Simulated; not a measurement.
# Se8RbCr5, PBE +U: a self-consistent calculation at fixed positions

Program: an electronic-structure code (development build), plane waves with its own PAW datasets. The cell is a crystal's, with a point defect. It was generated, and needn't be a real material.

## Input

Lengths are in Å, energies in eV and positions fractional. Keys for the starting density, mixing and convergence are left out.

```yaml
crystal:
  lattice:
    - [-0.02167, 3.629234, 0.018892]
    - [9.329062, -1.870596, -0.009259]
    - [2.30063, -0.059624, -8.720042]
  atoms:
    - { symbol: Se, position: [0.252313, 0.488522, 0.824623] }
    - { symbol: Se, position: [0.749309, 0.518741, 0.13916] }
    - { symbol: Rb, position: [0.494203, 0.990807, 0.507661] }
    - { symbol: Cr, position: [0.109161, 0.345052, 0.501064], spin: 3.0 }
    - { symbol: Se, position: [0.818474, 0.660831, 0.495816] }
    - { symbol: Se, position: [0.098684, 0.172414, 0.164444] }
    - { symbol: Se, position: [0.944651, 0.825181, 0.838489] }
    - { symbol: Se, position: [0.585899, 0.161083, 0.854013] }
    - { symbol: Se, position: [0.416018, 0.842924, 0.154425] }
    - { symbol: Cr, position: [0.36404, 0.5865, 0.333326], spin: 3.0 }
    - { symbol: Cr, position: [0.67364, 0.396614, 0.686743], spin: 3.0 }
    - { symbol: Cr, position: [0.30774, 0.655874, 0.969023], spin: 3.0 }
    - { symbol: Se, position: [0.630957, 0.334874, 0.98517] }
    - { symbol: Cr, position: [0.00353, 0.996193, 0.0009], spin: 3.0 }
kpoints:
  mp_grid: { grid: [5, 2, 2], shift: [0.5, 0.5, 0.5] }
magnetization:
  spin_polarized: true
scf:
  occupations: { method: fermi_dirac }
hamiltonian:
  pseudopotentials: { kind: paw }
  xc: pbe
  hubbard:
    sites: [{ species: Cr, l: d, u_eff: 2.95 }]
    projectors: all-electron-ortho-atomic
basis:
  ecutwfc: 420
```

## Result

- Free energy: -63900.5470 eV per cell, -4564.3248 eV per atom (its zero depends on the PAW datasets)
- Energy extrapolated to zero smearing: -63900.5069 eV per cell
- Valence electrons: 207
- k-points at the start of the run: 10
- Spin: collinear

Electrons near each atom are the smooth valence density's integral over a sphere (radii in Å: Se 1.40, Rb 1.40, Cr 1.40). The spheres may overlap, only waves up to 11 Å⁻¹ are summed, and the values aren't ionic charges. The spin moments are the program's own, from other spheres that don't overlap.

| Atom | Electrons | Spin moment, μB |
|---|---|---|
| Se 1 | 15.39 | -0.06 |
| Se 2 | 15.26 | -0.11 |
| Rb 3 | 7.46 | -0.02 |
| Cr 4 | 13.10 | -3.81 |
| Se 5 | 15.09 | -0.19 |
| Se 6 | 15.04 | 0.03 |
| Se 7 | 15.20 | -0.16 |
| Se 8 | 15.43 | -0.09 |
| Se 9 | 15.13 | -0.21 |
| Cr 10 | 13.34 | 3.22 |
| Cr 11 | 13.59 | 3.32 |
| Cr 12 | 13.54 | 2.92 |
| Se 13 | 15.38 | 0.07 |
| Cr 14 | 13.47 | 3.08 |

Long-wave Fourier components of the smooth valence density, as its integral over the cell times exp(-iG·r), in electrons:

| h k l | d, Å | Re | Im |
|---|---|---|---|
| 0 1 0 | 9.010 | -31.0 | 0.19 |
| 0 0 1 | 8.720 | 43.2 | 5.96 |
| 0 1 1 | 7.259 | 28.4 | -8.40 |
| 0 1 -1 | 5.593 | 3.77 | -0.03 |
| 0 2 0 | 4.505 | 4.80 | 0.80 |
| 0 2 1 | 4.497 | -20.7 | -0.14 |
| 0 1 2 | 4.388 | -7.09 | -2.73 |
| 0 0 2 | 4.360 | 20.9 | 6.41 |
| 0 2 -1 | 3.642 | 20.9 | 2.94 |
| 0 2 2 | 3.629 | 9.93 | -6.76 |
| 0 1 -2 | 3.583 | 10.8 | 5.32 |
| 1 -1 0 | 3.564 | 4.15 | -6.07 |
| 1 0 0 | 3.551 | -4.76 | 1.63 |
| 1 -1 -1 | 3.371 | -20.1 | -2.47 |

This state isn't known to be the ground state.
